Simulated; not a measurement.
# Yb4Si12, PBE: a self-consistent calculation at fixed positions

Program: an electronic-structure code (development build), plane waves with its own PAW datasets. The cell is strained, with displaced atoms. It was generated, and needn't be a real material.

## Input

Lengths are in Å, energies in eV and positions fractional. Keys for the starting density, mixing and convergence are left out.

```yaml
crystal:
  lattice:
    - [0.046531, 7.472074, 0.068996]
    - [7.14991, 0.046531, -0.139726]
    - [3.702133, 3.707991, -5.608243]
  atoms:
    - { symbol: Yb, position: [0.22605, 0.194512, 0.570634] }
    - { symbol: Yb, position: [0.849623, 0.851519, 0.316419] }
    - { symbol: Yb, position: [0.715723, 0.197846, 0.589831] }
    - { symbol: Yb, position: [0.242414, 0.744409, 0.499066] }
    - { symbol: Si, position: [0.391488, 0.436135, 0.759005] }
    - { symbol: Si, position: [0.438698, 0.792724, 0.805694] }
    - { symbol: Si, position: [0.823452, 0.794006, 0.792137] }
    - { symbol: Si, position: [0.792388, 0.449243, 0.799361] }
    - { symbol: Si, position: [0.573434, 0.166919, 0.262201] }
    - { symbol: Si, position: [0.589025, 0.574624, 0.236098] }
    - { symbol: Si, position: [0.214117, 0.592393, 0.207551] }
    - { symbol: Si, position: [0.177601, 0.214078, 0.233863] }
    - { symbol: Si, position: [0.977806, 0.348617, 0.021191] }
    - { symbol: Si, position: [0.359632, 0.975359, 0.963678] }
    - { symbol: Si, position: [0.984619, 0.663655, 0.96826] }
    - { symbol: Si, position: [0.678651, 0.009198, 0.006665] }
kpoints:
  mp_grid: { grid: [3, 3, 3], shift: [0.5, 0.0, 0.0] }
magnetization:
  spin_polarized: false
scf:
  occupations: { method: fermi_dirac }
  lower_state_search: "off"
hamiltonian:
  pseudopotentials: { kind: paw }
  xc: pbe
basis:
  ecutwfc: 420
```

## Result

- Free energy: -62809.2704 eV per cell, -3925.5794 eV per atom (its zero depends on the PAW datasets)
- Energy extrapolated to zero smearing: -62809.0839 eV per cell
- Valence electrons: 144
- k-points at the start of the run: 14
- Spin: not polarised

Electrons near each atom are the smooth valence density's integral over a sphere (radii in Å: Yb 1.40, Si 1.40). The spheres may overlap, only waves up to 11 Å⁻¹ are summed, and the values aren't ionic charges.

| Atom | Electrons |
|---|---|
| Yb 1 | 22.19 |
| Yb 2 | 22.03 |
| Yb 3 | 22.31 |
| Yb 4 | 22.17 |
| Si 5 | 3.16 |
| Si 6 | 3.65 |
| Si 7 | 3.71 |
| Si 8 | 3.30 |
| Si 9 | 3.37 |
| Si 10 | 3.34 |
| Si 11 | 3.55 |
| Si 12 | 3.23 |
| Si 13 | 3.72 |
| Si 14 | 3.83 |
| Si 15 | 3.88 |
| Si 16 | 3.44 |

Long-wave Fourier components of the smooth valence density, as its integral over the cell times exp(-iG·r), in electrons:

| h k l | d, Å | Re | Im |
|---|---|---|---|
| 1 0 0 | 6.259 | 8.74 | -3.37 |
| 1 0 1 | 6.151 | 6.65 | 4.72 |
| 0 1 1 | 6.122 | 12.8 | 3.85 |
| 0 1 0 | 5.912 | 21.9 | -0.31 |
| 0 0 1 | 5.569 | -51.5 | 1.42 |
| 1 1 1 | 5.198 | -3.41 | -4.29 |
| 1 -1 0 | 5.130 | -3.39 | -0.82 |
| 1 -1 -1 | 3.852 | 3.96 | 20.9 |
| 1 1 2 | 3.829 | 5.53 | -19.3 |
| 1 1 0 | 3.772 | 8.69 | 20.0 |
| 2 0 1 | 3.735 | 63.7 | -3.07 |
| 1 -1 1 | 3.699 | 7.74 | -16.3 |
| 0 2 1 | 3.573 | 64.7 | 6.86 |
| 1 0 -1 | 3.350 | -11.8 | 23.7 |

This state isn't known to be the ground state.
